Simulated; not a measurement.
# O2Ru, a composed functional: a self-consistent calculation at fixed positions

Program: an electronic-structure code (development build), plane waves with its own PAW datasets. The cell is a known structure type with other elements put in, at an estimated volume. It was generated, and needn't be a real material.

## Input

Lengths are in Å, energies in eV and positions fractional. Keys for the starting density, mixing and convergence are left out.

```yaml
crystal:
  lattice:
    - [0.0, 2.29787563, 2.29787563]
    - [2.29787563, 0.0, 2.29787563]
    - [2.29787563, 2.29787563, 0.0]
  atoms:
    - { symbol: O, position: [0.25, 0.25, 0.25] }
    - { symbol: O, position: [0.75, 0.75, 0.75] }
    - { symbol: Ru, position: [0.0, 0.0, 0.0] }
kpoints:
  mp_grid: { grid: [7, 7, 7], shift: [0.0, 0.0, 0.0] }
magnetization:
  spin_polarized: false
scf:
  occupations: { method: tetrahedron }
  lower_state_search: "off"
hamiltonian:
  pseudopotentials: { kind: paw }
  xc: { exchange: b88, correlation: lyp }
basis:
  ecutwfc: 420
```

## Result

- Free energy: -7027.9209 eV per cell, -2342.6403 eV per atom (its zero depends on the PAW datasets)
- Valence electrons: 28
- k-points at the start of the run: 20
- Spin: not polarised

Electrons near each atom are the smooth valence density's integral over a sphere (radii in Å: O 0.95, Ru 1.40). The spheres may overlap, only waves up to 11 Å⁻¹ are summed, and the values aren't ionic charges.

| Atom | Electrons |
|---|---|
| O 1 | 5.90 |
| O 2 | 5.90 |
| Ru 3 | 16.29 |

Long-wave Fourier components of the smooth valence density, as the integral over the cell of the density times exp(-iG·r), in electrons:

| h k l | d, Å | Re | Im |
|---|---|---|---|
| 0 0 1 | 2.653 | 8.49 | 0.00 |
| 0 1 0 | 2.653 | 8.49 | 0.00 |
| 1 0 0 | 2.653 | 8.49 | 0.00 |
| 1 1 1 | 2.653 | 8.49 | 0.00 |
| 1 2 1 | 1.625 | 8.17 | 0.00 |
| 2 1 1 | 1.625 | 8.17 | 0.00 |
| 0 1 -1 | 1.625 | 8.17 | 0.00 |
| 1 0 -1 | 1.625 | 8.17 | 0.00 |
| 1 1 2 | 1.625 | 8.17 | 0.00 |
| 1 -1 0 | 1.625 | 8.17 | 0.00 |
| 0 1 2 | 1.386 | 2.46 | 0.00 |
| 0 2 1 | 1.386 | 2.46 | 0.00 |
| 1 0 2 | 1.386 | 2.46 | 0.00 |
| 1 1 -1 | 1.386 | 2.46 | 0.00 |

This state isn't known to be the ground state.
